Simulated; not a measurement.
# RuLu, PBEsol: a self-consistent calculation at fixed positions

Program: an electronic-structure code (development build), plane waves with its own PAW datasets. The cell matches entry 1523886 of the Crystallography Open Database, at 1.044 times its volume per atom.

## Input

Lengths are in Å, energies in eV and positions fractional. Keys for the starting density, mixing and convergence are left out.

```yaml
crystal:
  lattice:
    - [3.376611, 0.0, 0.0]
    - [0.0, 3.376611, 0.0]
    - [0.0, 0.0, 3.376611]
  atoms:
    - { symbol: Ru, position: [0.5, 0.5, 0.5] }
    - { symbol: Lu, position: [0.0, 0.0, 0.0] }
kpoints:
  mp_grid: { grid: [5, 5, 5], shift: [0.0, 0.0, 0.0] }
magnetization:
  spin_polarized: false
scf:
  occupations: { method: fermi_dirac, width: 0.0149 }
  lower_state_search: "off"
hamiltonian:
  pseudopotentials: { kind: paw }
  xc: pbesol
basis:
  ecutwfc: 420
```

## Result

- Free energy: -20428.4958 eV per cell, -10214.2479 eV per atom (its zero depends on the PAW datasets)
- Energy extrapolated to zero smearing: -20428.4935 eV per cell
- Valence electrons: 41
- k-points at the start of the run: 10
- Spin: not polarised

Electrons near each atom are the smooth valence density's integral over a sphere (radii in Å: Ru 1.40, Lu 1.40). The spheres may overlap, only waves up to 11 Å⁻¹ are summed, and the values aren't ionic charges.

| Atom | Electrons |
|---|---|
| Ru 1 | 15.07 |
| Lu 2 | 23.07 |

Long-wave Fourier components of the smooth valence density, as its integral over the cell times exp(-iG·r), in electrons:

| h k l | d, Å | Re | Im |
|---|---|---|---|
| 0 0 1 | 3.377 | 7.67 | 0.00 |
| 0 1 0 | 3.377 | 7.67 | 0.00 |
| 1 0 0 | 3.377 | 7.67 | 0.00 |
| 0 1 1 | 2.388 | 22.2 | 0.00 |
| 0 1 -1 | 2.388 | 22.2 | 0.00 |
| 1 0 1 | 2.388 | 22.2 | 0.00 |
| 1 0 -1 | 2.388 | 22.2 | 0.00 |
| 1 1 0 | 2.388 | 22.2 | 0.00 |
| 1 -1 0 | 2.388 | 22.2 | 0.00 |
| 1 1 1 | 1.950 | 6.73 | 0.00 |
| 1 1 -1 | 1.950 | 6.73 | 0.00 |
| 1 -1 1 | 1.950 | 6.73 | 0.00 |
| 1 -1 -1 | 1.950 | 6.73 | 0.00 |
| 0 0 2 | 1.688 | 14.3 | 0.00 |

This state isn't known to be the ground state.
